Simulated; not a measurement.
# Ge2Lu2Au2, LDA with spin-orbit coupling: a self-consistent calculation at fixed positions

Program: an electronic-structure code (development build), plane waves with its own PAW datasets. The cell is strained, with displaced atoms. It was generated, and needn't be a real material.

## Input

Lengths are in Å, energies in eV and positions fractional. Keys for the starting density, mixing and convergence are left out.

```yaml
crystal:
  lattice:
    - [4.38704, -0.033638, -0.021798]
    - [-2.222651, 3.929498, 0.010083]
    - [-0.035424, -0.001532, 7.085915]
  atoms:
    - { symbol: Ge, position: [0.318104, 0.662225, 0.297338] }
    - { symbol: Ge, position: [0.667473, 0.340362, 0.79516] }
    - { symbol: Lu, position: [0.02224, 0.992538, 0.991163] }
    - { symbol: Lu, position: [0.980109, 0.965231, 0.48431] }
    - { symbol: Au, position: [0.333867, 0.682254, 0.711385] }
    - { symbol: Au, position: [0.655399, 0.293559, 0.2124] }
kpoints:
  mp_grid: { grid: [5, 5, 3], shift: [0.5, 0.5, 0.5] }
magnetization:
  noncollinear: true
  spin_orbit: true
scf:
  occupations: { method: methfessel_paxton, width: 0.0517 }
hamiltonian:
  pseudopotentials: { kind: paw_fr }
  xc: lda
basis:
  ecutwfc: 420
```

## Result

- Free energy: -63256.9637 eV per cell, -10542.8273 eV per atom (its zero depends on the PAW datasets)
- Energy extrapolated to zero smearing: -63256.9637 eV per cell
- Valence electrons: 116
- k-points at the start of the run: 38
- Spin: spinor wavefunctions, with every site's spin moment under 0.01 μB

Electrons near each atom are the smooth valence density's integral over a sphere (radii in Å: Ge 1.40, Lu 1.40, Au 1.40). The spheres may overlap, only waves up to 11 Å⁻¹ are summed, and the values aren't ionic charges.

| Atom | Electrons |
|---|---|
| Ge 1 | 13.13 |
| Ge 2 | 13.09 |
| Lu 3 | 22.87 |
| Lu 4 | 22.88 |
| Au 5 | 18.01 |
| Au 6 | 18.02 |

Long-wave Fourier components of the smooth valence density, as the integral over the cell of the density times exp(-iG·r), in electrons:

| h k l | d, Å | Re | Im |
|---|---|---|---|
| 0 0 1 | 7.086 | -0.20 | -0.96 |
| 0 1 0 | 3.912 | 17.2 | 4.54 |
| 1 -1 0 | 3.851 | 10.0 | -5.31 |
| 1 0 0 | 3.802 | 13.5 | -1.24 |
| 0 0 2 | 3.543 | -4.26 | 5.15 |
| 0 1 -1 | 3.426 | 7.42 | -11.3 |
| 0 1 1 | 3.424 | -5.48 | -16.7 |
| 1 -1 -1 | 3.396 | 2.78 | -12.6 |
| 1 -1 1 | 3.372 | -2.69 | -10.7 |
| 1 0 -1 | 3.363 | -4.20 | 6.48 |
| 1 0 1 | 3.338 | 3.57 | 4.71 |
| 0 1 -2 | 2.627 | 45.9 | 1.92 |
| 0 1 2 | 2.625 | 43.7 | 7.40 |
| 1 -1 -2 | 2.619 | 48.3 | -9.74 |

This state isn't known to be the ground state.
